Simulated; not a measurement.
# Bi4S3, PBE: a self-consistent calculation at fixed positions

Program: an electronic-structure code (development build), plane waves with its own PAW datasets. The cell is strained, with displaced atoms. It was generated, and needn't be a real material.

## Input

Lengths are in Å, energies in eV and positions fractional. Keys for the starting density, mixing and convergence are left out.

```yaml
crystal:
  lattice:
    - [2.05239, 3.591498, 0.003494]
    - [-2.092265, 3.61452, 0.000767]
    - [0.021876, -2.394261, 13.090154]
  atoms:
    - { symbol: Bi, position: [0.173435, 0.144777, 0.433043] }
    - { symbol: Bi, position: [0.915309, 0.867629, 0.545528] }
    - { symbol: Bi, position: [0.24925, 0.383283, 0.893697] }
    - { symbol: Bi, position: [0.695806, 0.681521, 0.147925] }
    - { symbol: S, position: [0.935321, 0.021704, 0.014348] }
    - { symbol: S, position: [0.435561, 0.470255, 0.272961] }
    - { symbol: S, position: [0.572342, 0.567233, 0.700044] }
kpoints:
  mp_grid: { grid: [5, 5, 2], shift: [0.0, 0.0, 0.0] }
magnetization:
  spin_polarized: false
scf:
  occupations: { method: fermi_dirac, width: 0.1454 }
  lower_state_search: "off"
hamiltonian:
  pseudopotentials: { kind: paw }
  xc: pbe
basis:
  ecutwfc: 420
```

## Result

- Free energy: -52291.0012 eV per cell, -7470.1430 eV per atom (its zero depends on the PAW datasets)
- Energy extrapolated to zero smearing: -52290.8757 eV per cell
- Valence electrons: 78
- k-points at the start of the run: 26
- Spin: not polarised

Electrons near each atom are the smooth valence density's integral over a sphere (radii in Å: Bi 1.40, S 1.32). The spheres may overlap, only waves up to 11 Å⁻¹ are summed, and the values aren't ionic charges.

| Atom | Electrons |
|---|---|
| Bi 1 | 12.99 |
| Bi 2 | 12.94 |
| Bi 3 | 12.59 |
| Bi 4 | 12.68 |
| S 5 | 5.26 |
| S 6 | 5.18 |
| S 7 | 5.01 |

Long-wave Fourier components of the smooth valence density, as its integral over the cell times exp(-iG·r), in electrons:

| h k l | d, Å | Re | Im |
|---|---|---|---|
| 0 0 1 | 13.092 | -3.99 | -5.12 |
| 0 0 2 | 6.546 | 14.5 | 0.30 |
| 0 0 3 | 4.364 | -15.7 | 3.91 |
| 0 1 0 | 3.595 | -1.73 | 2.03 |
| 1 1 -1 | 3.587 | 6.05 | -0.66 |
| 1 0 0 | 3.561 | 6.22 | -2.55 |
| 0 1 -1 | 3.551 | -17.7 | 1.20 |
| 1 1 0 | 3.544 | -6.64 | 1.21 |
| 1 0 -1 | 3.517 | -14.2 | -0.84 |
| 0 1 1 | 3.388 | -10.1 | -2.05 |
| 1 1 -2 | 3.381 | 1.51 | 10.6 |
| 1 0 1 | 3.362 | -3.48 | 4.66 |
| 0 1 -2 | 3.281 | -6.43 | -1.87 |
| 1 1 1 | 3.276 | -15.0 | 4.13 |

This state isn't known to be the ground state.
